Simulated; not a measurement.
# HoSn3, r2SCAN0: a self-consistent calculation at fixed positions

Program: an electronic-structure code (development build), plane waves with its own PAW datasets. The cell matches entry 4343632 of the Crystallography Open Database, at 1.026 times its volume per atom.

## Input

Lengths are in Å, energies in eV and positions fractional. Keys for the starting density, mixing and convergence are left out.

```yaml
crystal:
  lattice:
    - [4.692889, 0.0, 0.0]
    - [0.0, 4.692889, 0.0]
    - [0.0, 0.0, 4.692889]
  atoms:
    - { symbol: Ho, position: [0.0, 0.0, 0.0], spin: 4.0 }
    - { symbol: Sn, position: [0.0, 0.5, 0.5] }
    - { symbol: Sn, position: [0.5, 0.0, 0.5] }
    - { symbol: Sn, position: [0.5, 0.5, 0.0] }
kpoints:
  mp_grid: { grid: [4, 4, 4], shift: [0, 0, 0] }
magnetization:
  spin_polarized: true
scf:
  occupations: { method: fermi_dirac }
hamiltonian:
  pseudopotentials: { kind: paw }
  xc: r2scan0
basis:
  ecutwfc: 500
```

## Result

- Free energy: -29445.3499 eV per cell, -7361.3375 eV per atom (its zero depends on the PAW datasets)
- Energy extrapolated to zero smearing: -29445.3398 eV per cell
- Valence electrons: 63
- k-points at the start of the run: 10
- Spin: collinear
- Total spin moment of the cell: about 4.3 μB

Electrons near each atom are the smooth valence density's integral over a sphere (radii in Å: Ho 1.40, Sn 1.40). The spheres may overlap, only waves up to 11 Å⁻¹ are summed, and the values aren't ionic charges. The spin moments are the program's own, from other spheres that don't overlap.

| Atom | Electrons | Spin moment, μB |
|---|---|---|
| Ho 1 | 18.66 | 4.10 |
| Sn 2 | 12.21 | 0.04 |
| Sn 3 | 12.21 | 0.04 |
| Sn 4 | 12.20 | 0.06 |

Long-wave Fourier components of the smooth valence density, as its integral over the cell times exp(-iG·r), in electrons:

| h k l | d, Å | Re | Im |
|---|---|---|---|
| 0 0 1 | 4.693 | 5.98 | 0.00 |
| 0 1 0 | 4.693 | 5.98 | 0.00 |
| 1 0 0 | 4.693 | 5.98 | 0.00 |
| 0 1 1 | 3.318 | 5.30 | 0.00 |
| 0 1 -1 | 3.318 | 5.30 | 0.00 |
| 1 0 1 | 3.318 | 5.30 | 0.00 |
| 1 0 -1 | 3.318 | 5.30 | 0.00 |
| 1 1 0 | 3.318 | 5.29 | 0.00 |
| 1 -1 0 | 3.318 | 5.29 | 0.00 |
| 1 1 1 | 2.709 | 34.5 | 0.00 |
| 1 1 -1 | 2.709 | 34.5 | 0.00 |
| 1 -1 1 | 2.709 | 34.5 | 0.00 |
| 1 -1 -1 | 2.709 | 34.5 | 0.00 |
| 0 0 2 | 2.346 | 29.9 | 0.00 |

This state isn't known to be the ground state. A hybrid can settle in a wrong state on a partly filled d or f shell, so these values are doubtful.
